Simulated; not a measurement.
# S2ZnCo2, PBE: a self-consistent calculation at fixed positions

Program: an electronic-structure code (development build), plane waves with its own PAW datasets. The cell is a crystal's, with a point defect. It was generated, and needn't be a real material.

## Input

Lengths are in Å, energies in eV and positions fractional. Keys for the starting density, mixing and convergence are left out.

```yaml
crystal:
  lattice:
    - [-0.022672, 3.593091, -0.016543]
    - [3.568369, -0.022672, 0.008436]
    - [1.758241, 1.813855, -6.260752]
  atoms:
    - { symbol: S, position: [0.354887, 0.328751, 0.3086] }
    - { symbol: Zn, position: [0.639072, 0.671115, 0.693407] }
    - { symbol: S, position: [0.99071, 0.993643, 0.983232] }
    - { symbol: Co, position: [0.757862, 0.237702, 0.497092], spin: 3, spin_axis: [1.0, 0.0, 0.0] }
    - { symbol: Co, position: [0.258258, 0.715554, 0.508995], spin: 3, spin_axis: [-0.5, 0.86602, 0.0] }
kpoints:
  mp_grid: { grid: [5, 5, 3], shift: [0.0, 0.0, 0.0] }
magnetization:
  noncollinear: true
  spin_orbit: false
scf:
  occupations: { method: fermi_dirac }
hamiltonian:
  pseudopotentials: { kind: paw }
  xc: pbe
basis:
  ecutwfc: 420
```

## Result

- Free energy: -15372.6045 eV per cell, -3074.5209 eV per atom (its zero depends on the PAW datasets)
- Energy extrapolated to zero smearing: -15372.5063 eV per cell
- Valence electrons: 58
- k-points at the start of the run: 38
- Spin: spinor wavefunctions
- Total spin moment of the cell: about (0.0, 0.1, 0.0) μB

Electrons near each atom are the smooth valence density's integral over a sphere (radii in Å: S 1.32, Zn 1.40, Co 1.39). The spheres may overlap, only waves up to 11 Å⁻¹ are summed, and the values aren't ionic charges. The spin moments are the program's own, under a smooth weight round each atom that overlaps its neighbours', so an atom can show some of a neighbour's spin and they needn't add up to the total.

| Atom | Electrons | Spin moment (x, y, z), μB |
|---|---|---|
| S 1 | 5.65 | 0.00, 0.00, 0.00 |
| Zn 2 | 12.05 | 0.00, 0.00, 0.00 |
| S 3 | 4.89 | 0.01, 0.02, 0.00 |
| Co 4 | 17.43 | 0.00, 0.01, 0.00 |
| Co 5 | 17.40 | 0.00, 0.01, 0.00 |

Long-wave Fourier components of the smooth valence density, as its integral over the cell times exp(-iG·r), in electrons:

| h k l | d, Å | Re | Im |
|---|---|---|---|
| 0 0 1 | 6.256 | -32.0 | 6.72 |
| 1 0 1 | 3.462 | -1.89 | -4.73 |
| 1 0 0 | 3.445 | -4.56 | 4.64 |
| 0 1 0 | 3.436 | -4.42 | 5.04 |
| 0 1 1 | 3.427 | -3.94 | -3.85 |
| 0 0 2 | 3.128 | 19.9 | -4.23 |
| 1 0 2 | 2.735 | 10.2 | -0.08 |
| 0 1 -1 | 2.718 | 14.6 | 1.01 |
| 1 0 -1 | 2.710 | 10.8 | 1.88 |
| 0 1 2 | 2.705 | 11.5 | -1.49 |
| 1 -1 0 | 2.548 | -11.4 | 5.77 |
| 1 1 1 | 2.516 | -11.7 | -1.50 |
| 1 -1 1 | 2.368 | 18.0 | 0.34 |
| 1 -1 -1 | 2.352 | 21.3 | -9.68 |

This state isn't known to be the ground state.
